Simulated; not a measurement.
# C4O8, PBE: a self-consistent calculation at fixed positions

Program: an electronic-structure code (development build), plane waves with its own PAW datasets. The cell matches entry 1010492 of the Crystallography Open Database, at 1.000 times its volume per atom.

## Input

Lengths are in Å, energies in eV and positions fractional. Keys for the starting density, mixing and convergence are left out.

```yaml
crystal:
  lattice:
    - [5.62, 0.0, 0.0]
    - [0.0, 5.62, 0.0]
    - [0.0, 0.0, 5.62]
  atoms:
    - { symbol: C, position: [0.0, 0.0, 0.0] }
    - { symbol: C, position: [0.5, 0.0, 0.5] }
    - { symbol: C, position: [0.5, 0.5, 0.0] }
    - { symbol: C, position: [0.0, 0.5, 0.5] }
    - { symbol: O, position: [0.108, 0.108, 0.108] }
    - { symbol: O, position: [0.392, 0.892, 0.608] }
    - { symbol: O, position: [0.608, 0.392, 0.892] }
    - { symbol: O, position: [0.892, 0.608, 0.392] }
    - { symbol: O, position: [0.892, 0.892, 0.892] }
    - { symbol: O, position: [0.608, 0.108, 0.392] }
    - { symbol: O, position: [0.392, 0.608, 0.108] }
    - { symbol: O, position: [0.108, 0.392, 0.608] }
kpoints:
  mp_grid: { grid: [3, 3, 3], shift: [0.5, 0.5, 0.5] }
magnetization:
  spin_polarized: false
scf:
  occupations: { method: fermi_dirac, width: 0.0319 }
  lower_state_search: "off"
hamiltonian:
  pseudopotentials: { kind: paw }
  xc: pbe
basis:
  ecutwfc: 420
```

## Result

- Free energy: -5532.1130 eV per cell, -461.0094 eV per atom (its zero depends on the PAW datasets)
- Energy extrapolated to zero smearing: -5532.1130 eV per cell
- Valence electrons: 64
- k-points at the start of the run: 4
- Spin: not polarised

Electrons near each atom are the smooth valence density's integral over a sphere (radii in Å: C 1.06, O 0.95). The spheres may overlap, only waves up to 11 Å⁻¹ are summed, and the values aren't ionic charges.

| Atom | Electrons |
|---|---|
| C 1 | 7.32 |
| C 2 | 7.32 |
| C 3 | 7.32 |
| C 4 | 7.32 |
| O 5 | 6.27 |
| O 6 | 6.27 |
| O 7 | 6.27 |
| O 8 | 6.27 |
| O 9 | 6.27 |
| O 10 | 6.27 |
| O 11 | 6.27 |
| O 12 | 6.27 |

Long-wave Fourier components of the smooth valence density, as its integral over the cell times exp(-iG·r), in electrons:

| h k l | d, Å | Re | Im |
|---|---|---|---|
| 1 1 1 | 3.245 | 26.4 | 0.00 |
| 1 1 -1 | 3.245 | 26.4 | 0.00 |
| 1 -1 1 | 3.245 | 26.4 | 0.00 |
| 1 -1 -1 | 3.245 | 26.4 | 0.00 |
| 0 0 2 | 2.810 | 15.0 | 0.00 |
| 0 2 0 | 2.810 | 15.0 | 0.00 |
| 2 0 0 | 2.810 | 15.0 | 0.00 |
| 0 2 1 | 2.513 | -19.3 | 0.00 |
| 0 2 -1 | 2.513 | 19.3 | 0.00 |
| 1 0 2 | 2.513 | -19.3 | 0.00 |
| 1 0 -2 | 2.513 | 19.3 | 0.00 |
| 2 1 0 | 2.513 | -19.3 | 0.00 |
| 2 -1 0 | 2.513 | 19.3 | 0.00 |
| 1 1 2 | 2.294 | -13.8 | 0.00 |

This state isn't known to be the ground state.
